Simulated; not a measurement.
# Hg2La2Cs2Se6, a composed functional: a self-consistent calculation at fixed positions

Program: an electronic-structure code (development build), plane waves with its own PAW datasets. The cell is strained, with displaced atoms. It was generated, and needn't be a real material.

## Input

Lengths are in Å, energies in eV and positions fractional. Keys for the starting density, mixing and convergence are left out.

```yaml
crystal:
  lattice:
    - [4.376316, -0.00326, 0.040315]
    - [2.193984, -7.884076, -0.035736]
    - [-0.104495, -0.081063, -11.315265]
  atoms:
    - { symbol: Hg, position: [0.470957, 0.092537, 0.750511] }
    - { symbol: Hg, position: [0.496496, 0.896779, 0.255959] }
    - { symbol: La, position: [0.049986, 0.998927, 0.002414] }
    - { symbol: La, position: [0.042027, 0.983304, 0.47762] }
    - { symbol: Cs, position: [0.707934, 0.536942, 0.756511] }
    - { symbol: Cs, position: [0.219905, 0.507236, 0.264878] }
    - { symbol: Se, position: [0.347048, 0.264603, 0.948276] }
    - { symbol: Se, position: [0.588746, 0.760282, 0.448421] }
    - { symbol: Se, position: [0.65113, 0.762337, 0.04545] }
    - { symbol: Se, position: [0.368259, 0.261155, 0.577629] }
    - { symbol: Se, position: [0.074093, 0.866122, 0.752412] }
    - { symbol: Se, position: [0.934763, 0.107133, 0.23733] }
kpoints:
  mp_grid: { grid: [4, 3, 2], shift: [0.0, 0.5, 0.0] }
magnetization:
  spin_polarized: false
scf:
  occupations: { method: fermi_dirac }
  lower_state_search: "off"
hamiltonian:
  pseudopotentials: { kind: paw }
  xc: { exchange: pbe, correlation: pbe }
basis:
  ecutwfc: 420
```

## Result

- Free energy: -84296.7352 eV per cell, -7024.7279 eV per atom (its zero depends on the PAW datasets)
- Energy extrapolated to zero smearing: -84296.7348 eV per cell
- Valence electrons: 176
- k-points at the start of the run: 14
- Spin: not polarised

Electrons near each atom are the smooth valence density's integral over a sphere (radii in Å: Hg 1.40, La 1.40, Cs 1.40, Se 1.40). The spheres may overlap, only waves up to 11 Å⁻¹ are summed, and the values aren't ionic charges.

| Atom | Electrons |
|---|---|
| Hg 1 | 18.71 |
| Hg 2 | 18.76 |
| La 3 | 8.23 |
| La 4 | 8.26 |
| Cs 5 | 6.70 |
| Cs 6 | 6.69 |
| Se 7 | 15.03 |
| Se 8 | 15.28 |
| Se 9 | 15.07 |
| Se 10 | 15.13 |
| Se 11 | 15.03 |
| Se 12 | 15.14 |

Long-wave Fourier components of the smooth valence density, as its integral over the cell times exp(-iG·r), in electrons:

| h k l | d, Å | Re | Im |
|---|---|---|---|
| 0 0 1 | 11.313 | 1.74 | 1.60 |
| 0 1 0 | 7.882 | 55.3 | 5.84 |
| 0 1 1 | 6.511 | 20.6 | -6.17 |
| 0 1 -1 | 6.424 | -18.8 | 1.19 |
| 0 0 2 | 5.657 | -17.0 | 0.88 |
| 0 1 2 | 4.627 | -28.2 | 0.19 |
| 0 1 -2 | 4.565 | -15.3 | 0.40 |
| 1 1 0 | 4.218 | -27.8 | -4.64 |
| 1 0 0 | 4.215 | -30.4 | -10.3 |
| 1 0 -1 | 3.978 | -11.4 | 6.40 |
| 1 1 -1 | 3.971 | 22.8 | 6.14 |
| 0 2 0 | 3.941 | -18.6 | 7.46 |
| 1 1 1 | 3.934 | -29.6 | -2.51 |
| 1 0 1 | 3.922 | 21.9 | -1.22 |

This state isn't known to be the ground state.
